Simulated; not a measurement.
# Au3CsW2, PBEsol with spin-orbit coupling: a self-consistent calculation at fixed positions

Program: an electronic-structure code (development build), plane waves with its own PAW datasets. The cell is a known structure type with other elements put in, at an estimated volume. It was generated, and needn't be a real material.

## Input

Lengths are in Å, energies in eV and positions fractional. Keys for the starting density, mixing and convergence are left out.

```yaml
crystal:
  lattice:
    - [5.89800482, 0.0, 0.0]
    - [-2.94900191, 5.10782454, 0.0]
    - [0.0, 0.0, 5.04109562]
  atoms:
    - { symbol: Au, position: [0.5, 0.0, 0.0] }
    - { symbol: Au, position: [0.0, 0.5, 0.0] }
    - { symbol: Au, position: [0.5, 0.5, 0.0] }
    - { symbol: Cs, position: [0.0, 0.0, 0.5] }
    - { symbol: W, position: [0.6667, 0.3333, 0.325], spin: 1, spin_axis: [0.0, 0.0, 1.0] }
    - { symbol: W, position: [0.3333, 0.6667, 0.675], spin: 1, spin_axis: [0.0, 0.0, 1.0] }
kpoints:
  mp_grid: { grid: [4, 4, 4], shift: [0.0, 0.0, 0.0] }
magnetization:
  noncollinear: true
  spin_orbit: true
scf:
  occupations: { method: gaussian, width: 0.1113 }
hamiltonian:
  pseudopotentials: { kind: paw_fr }
  xc: pbesol
basis:
  ecutwfc: 420
```

## Result

- Free energy: -65271.9542 eV per cell, -10878.6590 eV per atom (its zero depends on the PAW datasets)
- Energy extrapolated to zero smearing: -65271.9337 eV per cell
- Valence electrons: 94
- k-points at the start of the run: 24
- Spin: spinor wavefunctions, with every site's spin moment under 0.01 μB

Electrons near each atom are the smooth valence density's integral over a sphere (radii in Å: Au 1.40, Cs 1.40, W 1.40). The spheres may overlap, only waves up to 11 Å⁻¹ are summed, and the values aren't ionic charges.

| Atom | Electrons |
|---|---|
| Au 1 | 18.20 |
| Au 2 | 18.20 |
| Au 3 | 18.20 |
| Cs 4 | 6.70 |
| W 5 | 12.68 |
| W 6 | 12.68 |

Long-wave Fourier components of the smooth valence density, as its integral over the cell times exp(-iG·r), in electrons:

| h k l | d, Å | Re | Im |
|---|---|---|---|
| 0 1 0 | 5.108 | -20.9 | 0.00 |
| 1 0 0 | 5.108 | -20.9 | 0.00 |
| 1 -1 0 | 5.108 | -20.9 | 0.00 |
| 0 0 1 | 5.041 | 31.9 | 0.00 |
| 0 1 1 | 3.588 | -27.0 | 0.00 |
| 0 1 -1 | 3.588 | -0.03 | 0.00 |
| 1 0 1 | 3.588 | -0.03 | 0.00 |
| 1 0 -1 | 3.588 | -27.0 | 0.00 |
| 1 -1 1 | 3.588 | -27.0 | 0.00 |
| 1 -1 -1 | 3.588 | -0.03 | 0.00 |
| 1 1 0 | 2.949 | 5.56 | 0.00 |
| 1 -2 0 | 2.949 | 5.56 | 0.00 |
| 2 -1 0 | 2.949 | 5.56 | 0.00 |
| 0 2 0 | 2.554 | 25.7 | 0.00 |

This state isn't known to be the ground state.
